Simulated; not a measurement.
# Pt2Si2Bi, a composed functional: a self-consistent calculation at fixed positions

Program: an electronic-structure code (development build), plane waves with its own PAW datasets. The cell is a known structure type with other elements put in, then strained and with its atoms displaced. It was generated, and needn't be a real material.

## Input

Lengths are in Å, energies in eV and positions fractional. Keys for the starting density, mixing and convergence are left out.

```yaml
crystal:
  lattice:
    - [0.090913, 4.128239, -0.054747]
    - [4.205728, 0.090913, 0.005847]
    - [2.141565, 2.172825, -4.909409]
  atoms:
    - { symbol: Pt, position: [0.746076, 0.241579, 0.497403] }
    - { symbol: Pt, position: [0.218026, 0.756714, 0.513157] }
    - { symbol: Si, position: [0.387441, 0.358946, 0.247656] }
    - { symbol: Si, position: [0.62874, 0.616398, 0.742235] }
    - { symbol: Bi, position: [0.983689, 0.0059, 0.010136] }
kpoints:
  mp_grid: { grid: [3, 3, 3], shift: [0, 0, 0] }
magnetization:
  spin_polarized: false
scf:
  occupations: { method: fermi_dirac, width: 0.048 }
hamiltonian:
  pseudopotentials: { kind: paw }
  xc: { preset: r2scan0, exx: 0.257 }
basis:
  ecutwfc: 500
```

## Result

The hybrid ran on the mesh above. Its free energy and density were then corrected to a 5×5×4 mesh, by adding the change that an r2SCAN run showed between the two meshes.

- Free energy: -38753.9222 eV per cell, -7750.7844 eV per atom (its zero depends on the PAW datasets)
- Valence electrons: 59
- k-points at the start of the run: 14
- Spin: not polarised

Electrons near each atom are the smooth valence density's integral over a sphere (radii in Å: Pt 1.40, Si 1.40, Bi 1.40). The spheres may overlap, only waves up to 11 Å⁻¹ are summed, and the values aren't ionic charges.

| Atom | Electrons |
|---|---|
| Pt 1 | 17.40 |
| Pt 2 | 17.42 |
| Si 3 | 3.81 |
| Si 4 | 3.98 |
| Bi 5 | 12.73 |

Long-wave Fourier components of the smooth valence density, as its integral over the cell times exp(-iG·r), in electrons:

| h k l | d, Å | Re | Im |
|---|---|---|---|
| 0 0 1 | 4.884 | -18.1 | 0.26 |
| 0 1 0 | 3.866 | 8.56 | -0.54 |
| 0 1 1 | 3.855 | 4.62 | -1.19 |
| 1 0 1 | 3.836 | 6.31 | 0.34 |
| 1 0 0 | 3.764 | 9.34 | 1.38 |
| 1 1 1 | 3.010 | -11.9 | -1.73 |
| 1 -1 0 | 2.881 | -11.5 | -1.50 |
| 1 0 2 | 2.589 | 7.27 | -0.18 |
| 1 1 2 | 2.582 | 25.1 | 0.57 |
| 0 1 -1 | 2.578 | 7.47 | 0.22 |
| 0 1 2 | 2.569 | 9.97 | -1.11 |
| 1 1 0 | 2.544 | 24.6 | 2.59 |
| 1 0 -1 | 2.523 | 4.53 | 0.62 |
| 1 -1 1 | 2.505 | 24.0 | 1.86 |

This state isn't known to be the ground state.
